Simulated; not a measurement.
# Cu2Ga2Se4, CAM-B3LYP: a self-consistent calculation at fixed positions

Program: an electronic-structure code (development build), plane waves with its own PAW datasets. The cell is a known structure type with other elements put in, at an estimated volume. It was generated, and needn't be a real material.

## Input

Lengths are in Å, energies in eV and positions fractional. Keys for the starting density, mixing and convergence are left out.

```yaml
crystal:
  lattice:
    - [0.0, 5.55995, 0.0]
    - [5.55995, 0.0, 0.0]
    - [2.779975, 2.779975, -5.444616]
  atoms:
    - { symbol: Cu, position: [0.0, 0.0, 0.0] }
    - { symbol: Cu, position: [0.75, 0.25, 0.5] }
    - { symbol: Ga, position: [0.5, 0.5, 0.0] }
    - { symbol: Ga, position: [0.25, 0.75, 0.5] }
    - { symbol: Se, position: [0.375, 0.397, 0.75] }
    - { symbol: Se, position: [0.603, 0.125, 0.25] }
    - { symbol: Se, position: [0.875, 0.853, 0.75] }
    - { symbol: Se, position: [0.147, 0.625, 0.25] }
kpoints:
  mp_grid: { grid: [2, 2, 2], shift: [0, 0, 0] }
magnetization:
  spin_polarized: false
scf:
  occupations: { method: fermi_dirac }
hamiltonian:
  pseudopotentials: { kind: paw }
  xc: cam_b3lyp
basis:
  ecutwfc: 420
```

## Result

The hybrid ran on the mesh above. Its free energy and density were then corrected to a 4×4×4 mesh, by adding the change that a BLYP run showed between the two meshes.

- Free energy: -42787.8094 eV per cell, -5348.4762 eV per atom (its zero depends on the PAW datasets)
- Valence electrons: 128
- k-points at the start of the run: 4
- Spin: not polarised

Electrons near each atom are the smooth valence density's integral over a sphere (radii in Å: Cu 1.40, Ga 1.40, Se 1.40). The spheres may overlap, only waves up to 11 Å⁻¹ are summed, and the values aren't ionic charges.

| Atom | Electrons |
|---|---|
| Cu 1 | 18.55 |
| Cu 2 | 18.55 |
| Ga 3 | 12.41 |
| Ga 4 | 12.41 |
| Se 5 | 15.30 |
| Se 6 | 15.30 |
| Se 7 | 15.30 |
| Se 8 | 15.30 |

Long-wave Fourier components of the smooth valence density, as its integral over the cell times exp(-iG·r), in electrons:

| h k l | d, Å | Re | Im |
|---|---|---|---|
| 0 1 0 | 4.952 | 3.41 | -3.41 |
| 0 1 1 | 4.952 | 3.41 | 3.41 |
| 1 0 0 | 4.952 | 3.41 | 3.41 |
| 1 0 1 | 4.952 | 3.41 | -3.41 |
| 1 1 0 | 3.187 | 48.7 | 45.0 |
| 1 1 2 | 3.187 | 48.7 | -45.0 |
| 1 -1 1 | 3.187 | 48.7 | 45.0 |
| 1 -1 -1 | 3.187 | 48.7 | -45.0 |
| 0 1 2 | 3.039 | 7.85 | -7.85 |
| 0 1 -1 | 3.039 | 7.85 | 7.85 |
| 1 0 2 | 3.039 | 7.85 | 7.85 |
| 1 0 -1 | 3.039 | 7.85 | -7.85 |
| 0 2 1 | 2.780 | 4.98 | 0.00 |
| 2 0 1 | 2.780 | 4.98 | 0.00 |

This state isn't known to be the ground state.
